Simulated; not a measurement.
# Ti2Fe4O10, PBE +U: a self-consistent calculation at fixed positions

Program: an electronic-structure code (development build), plane waves with its own PAW datasets. The cell matches entry 1011342 of the Crystallography Open Database, at 0.989 times its volume per atom.

## Input

Lengths are in Å, energies in eV and positions fractional. Keys for the starting density, mixing and convergence are left out.

```yaml
crystal:
  lattice:
    - [1.85577747, 4.87733193, 0.0]
    - [1.85577747, -4.87733193, 0.0]
    - [0.0, 0.0, -9.89415854]
  atoms:
    - { symbol: Ti, position: [0.19, 0.81, 0.75] }
    - { symbol: Ti, position: [0.81, 0.19, 0.25] }
    - { symbol: Fe, position: [0.135, 0.865, 0.44] }
    - { symbol: Fe, position: [0.865, 0.135, 0.94] }
    - { symbol: Fe, position: [0.865, 0.135, 0.56] }
    - { symbol: Fe, position: [0.135, 0.865, 0.06] }
    - { symbol: O, position: [0.73, 0.27, 0.75] }
    - { symbol: O, position: [0.27, 0.73, 0.25] }
    - { symbol: O, position: [0.045, 0.955, 0.89] }
    - { symbol: O, position: [0.955, 0.045, 0.39] }
    - { symbol: O, position: [0.955, 0.045, 0.11] }
    - { symbol: O, position: [0.045, 0.955, 0.61] }
    - { symbol: O, position: [0.31, 0.69, 0.905] }
    - { symbol: O, position: [0.69, 0.31, 0.405] }
    - { symbol: O, position: [0.69, 0.31, 0.095] }
    - { symbol: O, position: [0.31, 0.69, 0.595] }
kpoints:
  mp_grid: { grid: [5, 5, 2], shift: [0.0, 0.0, 0.0] }
magnetization:
  spin_polarized: true
scf:
  occupations: { method: fermi_dirac }
hamiltonian:
  pseudopotentials: { kind: paw }
  xc: pbe
  hubbard:
    projectors: all-electron-ortho-atomic
    sites:
      - { species: Fe, l: d, u_eff: 5.96 }
      - { species: Ti, l: d, u_eff: 4.97 }
basis:
  ecutwfc: 420
```

## Result

- Free energy: -28581.9966 eV per cell, -1786.3748 eV per atom (its zero depends on the PAW datasets)
- Energy extrapolated to zero smearing: -28581.9966 eV per cell
- Valence electrons: 148
- k-points at the start of the run: 26 (the crystal's symmetry wasn't imposed)
- Spin: collinear
- Total spin moment of the cell: about 0.0 μB

Electrons near each atom are the smooth valence density's integral over a sphere (radii in Å: Ti 1.40, Fe 1.40, O 0.95). The spheres may overlap, only waves up to 11 Å⁻¹ are summed, and the values aren't ionic charges. The spin moments are the program's own, from other spheres that don't overlap.

| Atom | Electrons | Spin moment, μB |
|---|---|---|
| Ti 1 | 12.10 | 0.00 |
| Ti 2 | 12.10 | 0.00 |
| Fe 3 | 16.05 | -3.77 |
| Fe 4 | 16.05 | -3.77 |
| Fe 5 | 16.05 | 3.77 |
| Fe 6 | 16.05 | 3.77 |
| O 7 | 5.82 | 0.00 |
| O 8 | 5.82 | 0.00 |
| O 9 | 5.82 | 0.00 |
| O 10 | 5.82 | 0.00 |
| O 11 | 5.82 | 0.00 |
| O 12 | 5.82 | 0.00 |
| O 13 | 5.81 | -0.10 |
| O 14 | 5.81 | -0.10 |
| O 15 | 5.81 | 0.10 |
| O 16 | 5.81 | 0.10 |

Long-wave Fourier components of the smooth valence density, as its integral over the cell times exp(-iG·r), in electrons:

| h k l | d, Å | Re | Im |
|---|---|---|---|
| 0 0 2 | 4.947 | 21.9 | 0.00 |
| 1 -1 0 | 4.877 | -28.3 | 0.00 |
| 1 -1 1 | 4.375 | -5.09 | 0.00 |
| 1 -1 -1 | 4.375 | 5.09 | 0.00 |
| 1 -1 2 | 3.473 | 14.4 | 0.00 |
| 1 -1 -2 | 3.473 | 14.4 | 0.00 |
| 0 1 0 | 3.469 | 47.7 | 0.00 |
| 1 0 0 | 3.469 | 47.7 | 0.00 |
| 0 1 1 | 3.274 | -5.08 | 0.00 |
| 0 1 -1 | 3.274 | 5.08 | 0.00 |
| 1 0 1 | 3.274 | 5.08 | 0.00 |
| 1 0 -1 | 3.274 | -5.08 | 0.00 |
| 0 1 2 | 2.840 | 17.7 | 0.00 |
| 0 1 -2 | 2.840 | 17.7 | 0.00 |

This state isn't known to be the ground state.
